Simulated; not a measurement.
# V2I2O8Li2, a composed functional: a self-consistent calculation at fixed positions

Program: an electronic-structure code (development build), plane waves with its own PAW datasets. The cell is a known structure type with other elements put in, then strained and with its atoms displaced. It was generated, and needn't be a real material.

## Input

Lengths are in Å, energies in eV and positions fractional. Keys for the starting density, mixing and convergence are left out.

```yaml
crystal:
  lattice:
    - [3.120068, 4.71659, 0.004177]
    - [3.116585, -4.714314, -0.010963]
    - [0.007521, -0.010966, -6.848385]
  atoms:
    - { symbol: V, position: [0.809467, 0.123032, 0.778271] }
    - { symbol: V, position: [0.16392, 0.846463, 0.272786] }
    - { symbol: I, position: [0.517341, 0.530652, 0.011273] }
    - { symbol: I, position: [0.488816, 0.482752, 0.51505] }
    - { symbol: O, position: [0.712898, 0.761956, 0.740316] }
    - { symbol: O, position: [0.226595, 0.183799, 0.227281] }
    - { symbol: O, position: [0.788679, 0.727968, 0.267496] }
    - { symbol: O, position: [0.239219, 0.265911, 0.764274] }
    - { symbol: O, position: [0.294236, 0.721263, 0.455955] }
    - { symbol: O, position: [0.765968, 0.268822, 0.983778] }
    - { symbol: O, position: [0.736171, 0.278204, 0.524997] }
    - { symbol: O, position: [0.266371, 0.735766, 0.033241] }
    - { symbol: Li, position: [0.163461, 0.802902, 0.741978] }
    - { symbol: Li, position: [0.819015, 0.158531, 0.239212] }
kpoints:
  mp_grid: { grid: [4, 4, 3], shift: [0.5, 0.0, 0.5] }
magnetization:
  spin_polarized: false
scf:
  occupations: { method: cold, width: 0.0268 }
  lower_state_search: "off"
hamiltonian:
  pseudopotentials: { kind: paw }
  xc: { exchange: { pbe: 0.18, slater: 0.82 }, correlation: pbesol }
basis:
  ecutwfc: 420
```

## Result

- Free energy: -25210.0877 eV per cell, -1800.7206 eV per atom (its zero depends on the PAW datasets)
- Energy extrapolated to zero smearing: -25210.0882 eV per cell
- Valence electrons: 114
- k-points at the start of the run: 24
- Spin: not polarised

Electrons near each atom are the smooth valence density's integral over a sphere (radii in Å: V 1.40, I 1.40, O 0.95, Li 1.40). The spheres may overlap, only waves up to 11 Å⁻¹ are summed, and the values aren't ionic charges.

| Atom | Electrons |
|---|---|
| V 1 | 12.91 |
| V 2 | 13.34 |
| I 3 | 14.93 |
| I 4 | 15.04 |
| O 5 | 5.57 |
| O 6 | 5.53 |
| O 7 | 5.52 |
| O 8 | 5.44 |
| O 9 | 5.69 |
| O 10 | 5.64 |
| O 11 | 5.51 |
| O 12 | 5.53 |
| Li 13 | 2.56 |
| Li 14 | 2.91 |

Long-wave Fourier components of the smooth valence density, as its integral over the cell times exp(-iG·r), in electrons:

| h k l | d, Å | Re | Im |
|---|---|---|---|
| 0 0 1 | 6.848 | 1.02 | -1.01 |
| 1 0 0 | 5.204 | -16.4 | 1.40 |
| 0 1 0 | 5.200 | -13.0 | 3.03 |
| 1 -1 0 | 4.715 | 15.3 | 1.87 |
| 0 1 1 | 4.149 | 17.1 | -1.52 |
| 1 0 1 | 4.144 | -15.4 | -0.98 |
| 1 0 -1 | 4.143 | 19.0 | 6.85 |
| 0 1 -1 | 4.134 | -13.8 | -0.09 |
| 1 -1 -1 | 3.890 | 17.9 | 2.91 |
| 1 -1 1 | 3.878 | -18.7 | 5.90 |
| 0 0 2 | 3.424 | 0.04 | 1.61 |
| 1 1 0 | 3.118 | 40.2 | -2.07 |
| 0 1 2 | 2.865 | -34.6 | 3.69 |
| 1 0 2 | 2.861 | -29.8 | 5.85 |

This state isn't known to be the ground state.
